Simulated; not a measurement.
# Cr2O6Sr2, r2SCAN: a self-consistent calculation at fixed positions

Program: an electronic-structure code (development build), plane waves with its own PAW datasets. The cell is a known structure type with other elements put in, at an estimated volume. It was generated, and needn't be a real material.

## Input

Lengths are in Å, energies in eV and positions fractional. Keys for the starting density, mixing and convergence are left out.

```yaml
crystal:
  lattice:
    - [3.84501596, 0.0, 0.0]
    - [0.0, 3.84501596, 0.0]
    - [0.0, 0.0, 7.69003191]
  atoms:
    - { symbol: Cr, position: [0.0, 0.0, 0.0], spin: 2.0 }
    - { symbol: Cr, position: [0.0, 0.0, 0.5], spin: -2.0 }
    - { symbol: O, position: [0.5, 0.0, 0.0] }
    - { symbol: O, position: [0.5, 0.0, 0.5] }
    - { symbol: O, position: [0.0, 0.5, 0.0] }
    - { symbol: O, position: [0.0, 0.5, 0.5] }
    - { symbol: O, position: [0.0, 0.0, 0.25] }
    - { symbol: O, position: [0.0, 0.0, 0.75] }
    - { symbol: Sr, position: [0.5, 0.5, 0.25] }
    - { symbol: Sr, position: [0.5, 0.5, 0.75] }
kpoints:
  mp_grid: { grid: [5, 5, 3], shift: [0.5, 0.5, 0.0] }
magnetization:
  spin_polarized: true
scf:
  occupations: { method: gaussian, width: 0.0215 }
hamiltonian:
  pseudopotentials: { kind: paw }
  xc: r2scan
basis:
  ecutwfc: 500
```

## Result

- Free energy: -17298.2320 eV per cell, -1729.8232 eV per atom (its zero depends on the PAW datasets)
- Energy extrapolated to zero smearing: -17298.2313 eV per cell
- Valence electrons: 84
- k-points at the start of the run: 38 (the crystal's symmetry wasn't imposed)
- Spin: collinear
- Total spin moment of the cell: about 0.0 μB

Electrons near each atom are the smooth valence density's integral over a sphere (radii in Å: Cr 1.40, O 0.95, Sr 1.40). The spheres may overlap, only waves up to 11 Å⁻¹ are summed, and the values aren't ionic charges. The spin moments are the program's own, from other spheres that don't overlap.

| Atom | Electrons | Spin moment, μB |
|---|---|---|
| Cr 1 | 14.52 | 1.68 |
| Cr 2 | 14.52 | -1.68 |
| O 3 | 5.75 | -0.02 |
| O 4 | 5.74 | 0.07 |
| O 5 | 5.74 | -0.07 |
| O 6 | 5.75 | 0.02 |
| O 7 | 5.76 | 0.00 |
| O 8 | 5.76 | 0.00 |
| Sr 9 | 8.06 | 0.00 |
| Sr 10 | 8.06 | 0.00 |

Long-wave Fourier components of the smooth valence density, as its integral over the cell times exp(-iG·r), in electrons:

| h k l | d, Å | Re | Im |
|---|---|---|---|
| 0 1 0 | 3.845 | 19.3 | 0.00 |
| 1 0 0 | 3.845 | 19.3 | 0.00 |
| 0 0 2 | 3.845 | 19.2 | 0.00 |
| 0 1 1 | 3.439 | 0.02 | 0.00 |
| 0 1 -1 | 3.439 | 0.02 | 0.00 |
| 1 0 1 | 3.439 | -0.02 | 0.00 |
| 1 0 -1 | 3.439 | -0.02 | 0.00 |
| 1 1 0 | 2.719 | 16.9 | 0.00 |
| 1 -1 0 | 2.719 | 16.9 | 0.00 |
| 0 1 2 | 2.719 | 16.8 | 0.00 |
| 0 1 -2 | 2.719 | 16.8 | 0.00 |
| 1 0 2 | 2.719 | 16.8 | 0.00 |
| 1 0 -2 | 2.719 | 16.8 | 0.00 |
| 1 1 2 | 2.220 | -12.2 | 0.00 |

This state isn't known to be the ground state.
